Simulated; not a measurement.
# O2, PBE: a self-consistent calculation at fixed positions

Program: an electronic-structure code (development build), plane waves with its own PAW datasets. The system is an isolated atom, molecule or cluster in a periodic box.

## Input

Lengths are in Å, energies in eV and positions fractional. Keys for the starting density, mixing and convergence are left out.

```yaml
crystal:
  lattice:
    - [10.244551, 0.0, 0.0]
    - [0.0, 10.244551, 0.0]
    - [0.0, 0.0, 10.244551]
  atoms:
    - { symbol: O, position: [0.5, 0.5, 0.434186009], spin: 1.0 }
    - { symbol: O, position: [0.5, 0.5, 0.565813991] }
kpoints:
  mp_grid: { grid: [1, 1, 1], shift: [0.0, 0.0, 0.0] }
magnetization:
  spin_polarized: true
scf:
  occupations: { method: fermi_dirac }
hamiltonian:
  pseudopotentials: { kind: paw }
  xc: pbe
basis:
  ecutwfc: 420
total_charge: 1
```

## Result

- Free energy: -1118.2918 eV per cell, -559.1459 eV per atom (its zero depends on the PAW datasets)
- Energy extrapolated to zero smearing: -1118.2225 eV per cell
- Valence electrons: 11
- k-points at the start of the run: 1
- Spin: collinear
- Total spin moment of the cell: about 1.0 μB

Electrons near each atom are the smooth valence density's integral over a sphere (radii in Å: O 0.95). The spheres may overlap, only waves up to 11 Å⁻¹ are summed, and the values aren't ionic charges. The spin moments are the program's own, from other spheres that don't overlap.

| Atom | Electrons | Spin moment, μB |
|---|---|---|
| O 1 | 5.25 | 0.34 |
| O 2 | 5.25 | 0.34 |

Long-wave Fourier components of the smooth valence density, as its integral over the cell times exp(-iG·r), in electrons:

| h k l | d, Å | Re | Im |
|---|---|---|---|
| 0 0 1 | 10.245 | -9.80 | 0.00 |
| 0 1 0 | 10.245 | -10.7 | 0.00 |
| 1 0 0 | 10.245 | -10.7 | 0.00 |
| 0 1 1 | 7.244 | 9.53 | 0.00 |
| 0 1 -1 | 7.244 | 9.53 | 0.00 |
| 1 0 1 | 7.244 | 9.53 | 0.00 |
| 1 0 -1 | 7.244 | 9.53 | 0.00 |
| 1 1 0 | 7.244 | 10.4 | 0.00 |
| 1 -1 0 | 7.244 | 10.4 | 0.00 |
| 1 1 1 | 5.915 | -9.26 | 0.00 |
| 1 1 -1 | 5.915 | -9.26 | 0.00 |
| 1 -1 1 | 5.915 | -9.26 | 0.00 |
| 1 -1 -1 | 5.915 | -9.26 | 0.00 |
| 0 0 2 | 5.122 | 6.70 | 0.00 |

This state isn't known to be the ground state.
